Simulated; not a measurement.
# Si4Hf4Au3Pd, a composed functional: a self-consistent calculation at fixed positions

Program: an electronic-structure code (development build), plane waves with its own PAW datasets. The cell is a crystal's, with a point defect. It was generated, and needn't be a real material.

## Input

Lengths are in Å, energies in eV and positions fractional. Keys for the starting density, mixing and convergence are left out.

```yaml
crystal:
  lattice:
    - [6.807682, -0.003135, 0.007437]
    - [-0.001859, 4.040368, 0.001011]
    - [0.008524, 0.001955, 7.798348]
  atoms:
    - { symbol: Si, position: [0.745301, 0.258107, 0.600411] }
    - { symbol: Si, position: [0.757423, 0.718655, 0.133032] }
    - { symbol: Si, position: [0.268004, 0.26831, 0.863806] }
    - { symbol: Si, position: [0.239642, 0.729416, 0.368424] }
    - { symbol: Hf, position: [0.071736, 0.257072, 0.152807] }
    - { symbol: Hf, position: [0.480904, 0.773478, 0.657884] }
    - { symbol: Hf, position: [0.487307, 0.275231, 0.328677] }
    - { symbol: Hf, position: [0.960234, 0.773519, 0.858601] }
    - { symbol: Au, position: [0.144286, 0.272778, 0.586818] }
    - { symbol: Au, position: [0.355503, 0.694824, 0.051105] }
    - { symbol: Pd, position: [0.654033, 0.207577, 0.922281] }
    - { symbol: Au, position: [0.85824, 0.76989, 0.438435] }
kpoints:
  mp_grid: { grid: [3, 5, 3], shift: [0.0, 0.0, 0.5] }
magnetization:
  spin_polarized: false
scf:
  occupations: { method: fermi_dirac }
  lower_state_search: "off"
hamiltonian:
  pseudopotentials: { kind: paw }
  xc: { exchange: { rpw86: 0.23, slater: 0.77 }, correlation: pbe }
basis:
  ecutwfc: 420
```

## Result

- Free energy: -109850.1716 eV per cell, -9154.1810 eV per atom (its zero depends on the PAW datasets)
- Energy extrapolated to zero smearing: -109850.0628 eV per cell
- Valence electrons: 195
- k-points at the start of the run: 23
- Spin: not polarised

Electrons near each atom are the smooth valence density's integral over a sphere (radii in Å: Si 1.40, Hf 1.40, Au 1.40, Pd 1.40). The spheres may overlap, only waves up to 11 Å⁻¹ are summed, and the values aren't ionic charges.

| Atom | Electrons |
|---|---|
| Si 1 | 3.58 |
| Si 2 | 3.45 |
| Si 3 | 3.85 |
| Si 4 | 3.65 |
| Hf 5 | 24.03 |
| Hf 6 | 23.93 |
| Hf 7 | 24.01 |
| Hf 8 | 23.94 |
| Au 9 | 18.02 |
| Au 10 | 18.09 |
| Pd 11 | 17.34 |
| Au 12 | 18.01 |

Long-wave Fourier components of the smooth valence density, as its integral over the cell times exp(-iG·r), in electrons:

| h k l | d, Å | Re | Im |
|---|---|---|---|
| 0 0 1 | 7.798 | 4.11 | 2.28 |
| 1 0 0 | 6.808 | -1.48 | -9.33 |
| 1 0 1 | 5.134 | 3.10 | -0.34 |
| 1 0 -1 | 5.123 | 22.8 | -2.71 |
| 0 1 0 | 4.040 | -0.57 | -0.28 |
| 0 0 2 | 3.899 | 5.55 | -0.39 |
| 0 1 1 | 3.588 | -37.0 | 9.23 |
| 0 1 -1 | 3.587 | 36.8 | -10.1 |
| 1 -1 0 | 3.476 | 15.4 | 8.82 |
| 1 1 0 | 3.473 | -9.68 | 11.3 |
| 2 0 0 | 3.404 | 45.4 | 2.60 |
| 1 0 2 | 3.387 | -30.7 | 5.05 |
| 1 0 -2 | 3.380 | 45.3 | 3.86 |
| 1 -1 1 | 3.176 | -26.1 | -8.44 |

This state isn't known to be the ground state.
